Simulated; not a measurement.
# IrSn3La, PBE: a self-consistent calculation at fixed positions

Program: an electronic-structure code (development build), plane waves with its own PAW datasets. The cell is a known structure type with other elements put in, then strained and with its atoms displaced. It was generated, and needn't be a real material.

## Input

Lengths are in Å, energies in eV and positions fractional. Keys for the starting density, mixing and convergence are left out.

```yaml
crystal:
  lattice:
    - [-0.002971, 4.750261, 0.017108]
    - [4.751181, -0.002971, 0.000396]
    - [2.373649, 2.353992, -5.437392]
  atoms:
    - { symbol: Ir, position: [0.043001, 0.033803, 0.985812] }
    - { symbol: Sn, position: [0.691669, 0.663248, 0.43461] }
    - { symbol: Sn, position: [0.569575, 0.133943, 0.788715] }
    - { symbol: Sn, position: [0.145118, 0.653281, 0.767963] }
    - { symbol: La, position: [0.344767, 0.320742, 0.308269] }
kpoints:
  mp_grid: { grid: [4, 4, 4], shift: [0.0, 0.5, 0.5] }
magnetization:
  spin_polarized: false
scf:
  occupations: { method: fermi_dirac }
  lower_state_search: "off"
hamiltonian:
  pseudopotentials: { kind: paw }
  xc: pbe
basis:
  ecutwfc: 420
```

## Result

- Free energy: -36258.1506 eV per cell, -7251.6301 eV per atom (its zero depends on the PAW datasets)
- Energy extrapolated to zero smearing: -36258.1216 eV per cell
- Valence electrons: 70
- k-points at the start of the run: 32
- Spin: not polarised

Electrons near each atom are the smooth valence density's integral over a sphere (radii in Å: Ir 1.40, Sn 1.40, La 1.40). The spheres may overlap, only waves up to 11 Å⁻¹ are summed, and the values aren't ionic charges.

| Atom | Electrons |
|---|---|
| Ir 1 | 16.19 |
| Sn 2 | 12.61 |
| Sn 3 | 12.64 |
| Sn 4 | 12.43 |
| La 5 | 8.23 |

Long-wave Fourier components of the smooth valence density, as its integral over the cell times exp(-iG·r), in electrons:

| h k l | d, Å | Re | Im |
|---|---|---|---|
| 0 0 1 | 5.446 | 5.02 | 12.1 |
| 1 0 0 | 4.366 | 2.22 | -2.92 |
| 0 1 0 | 4.355 | 5.66 | 1.18 |
| 0 1 1 | 4.355 | 17.3 | -3.12 |
| 1 0 1 | 4.343 | 19.0 | -7.27 |
| 1 -1 0 | 3.361 | 7.44 | -6.98 |
| 1 1 1 | 3.357 | -0.10 | 8.30 |
| 1 0 -1 | 2.895 | 8.21 | -9.95 |
| 0 1 -1 | 2.885 | 15.4 | -12.3 |
| 0 1 2 | 2.885 | 6.31 | 3.03 |
| 1 0 2 | 2.875 | 7.14 | 3.73 |
| 1 -1 -1 | 2.867 | -3.93 | 20.4 |
| 1 1 0 | 2.865 | 1.92 | 7.38 |
| 1 -1 1 | 2.854 | 0.81 | -20.1 |

This state isn't known to be the ground state.
